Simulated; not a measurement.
# Ni2Cl4, PBE0: a self-consistent calculation at fixed positions

Program: an electronic-structure code (development build), plane waves with its own PAW datasets. The cell is a known structure type with other elements put in, at an estimated volume. It was generated, and needn't be a real material.

## Input

Lengths are in Å, energies in eV and positions fractional. Keys for the starting density, mixing and convergence are left out.

```yaml
crystal:
  lattice:
    - [3.749455, 0.0, 0.0]
    - [0.0, 3.286924, 0.0]
    - [0.0, 0.0, 10.825199]
  atoms:
    - { symbol: Ni, position: [0.0, 0.5, 0.0], spin: 2.0 }
    - { symbol: Ni, position: [0.5, 0.0, 0.5], spin: -2.0 }
    - { symbol: Cl, position: [0.173, 0.0, 0.132] }
    - { symbol: Cl, position: [0.327, 0.5, 0.632] }
    - { symbol: Cl, position: [0.673, 0.5, 0.368] }
    - { symbol: Cl, position: [0.827, 0.0, 0.868] }
kpoints:
  mp_grid: { grid: [5, 6, 2], shift: [0, 0, 0] }
magnetization:
  spin_polarized: true
scf:
  occupations: { method: methfessel_paxton, width: 0.1657 }
hamiltonian:
  pseudopotentials: { kind: paw }
  xc: pbe0
basis:
  ecutwfc: 420
```

## Result

- Free energy: -16002.5784 eV per cell, -2667.0964 eV per atom (its zero depends on the PAW datasets)
- Energy extrapolated to zero smearing: -16002.5784 eV per cell
- Valence electrons: 64
- k-points at the start of the run: 24
- Spin: collinear
- Total spin moment of the cell: about 0.0 μB

Electrons near each atom are the smooth valence density's integral over a sphere (radii in Å: Ni 1.38, Cl 1.28). The spheres may overlap, only waves up to 11 Å⁻¹ are summed, and the values aren't ionic charges. The spin moments are the program's own, from other spheres that don't overlap.

| Atom | Electrons | Spin moment, μB |
|---|---|---|
| Ni 1 | 17.33 | 1.67 |
| Ni 2 | 17.33 | -1.67 |
| Cl 3 | 6.30 | 0.10 |
| Cl 4 | 6.30 | -0.10 |
| Cl 5 | 6.30 | -0.10 |
| Cl 6 | 6.30 | 0.10 |

Long-wave Fourier components of the smooth valence density, as the integral over the cell of the density times exp(-iG·r), in electrons:

| h k l | d, Å | Re | Im |
|---|---|---|---|
| 0 0 2 | 5.413 | 30.1 | 0.00 |
| 1 0 1 | 3.543 | 34.2 | 0.00 |
| 1 0 -1 | 3.543 | 34.2 | 0.00 |
| 0 1 1 | 3.145 | -16.9 | 0.00 |
| 0 1 -1 | 3.145 | -16.9 | 0.00 |
| 1 0 2 | 3.082 | -13.0 | 0.00 |
| 1 0 -2 | 3.082 | 13.0 | 0.00 |
| 0 0 4 | 2.706 | 13.7 | 0.00 |
| 1 0 3 | 2.600 | 21.0 | 0.00 |
| 1 0 -3 | 2.600 | 21.0 | 0.00 |
| 1 1 0 | 2.472 | -19.7 | 0.00 |
| 1 -1 0 | 2.472 | -19.7 | 0.00 |
| 0 1 3 | 2.430 | -31.5 | 0.00 |
| 0 1 -3 | 2.430 | -31.5 | 0.00 |

This state isn't known to be the ground state.
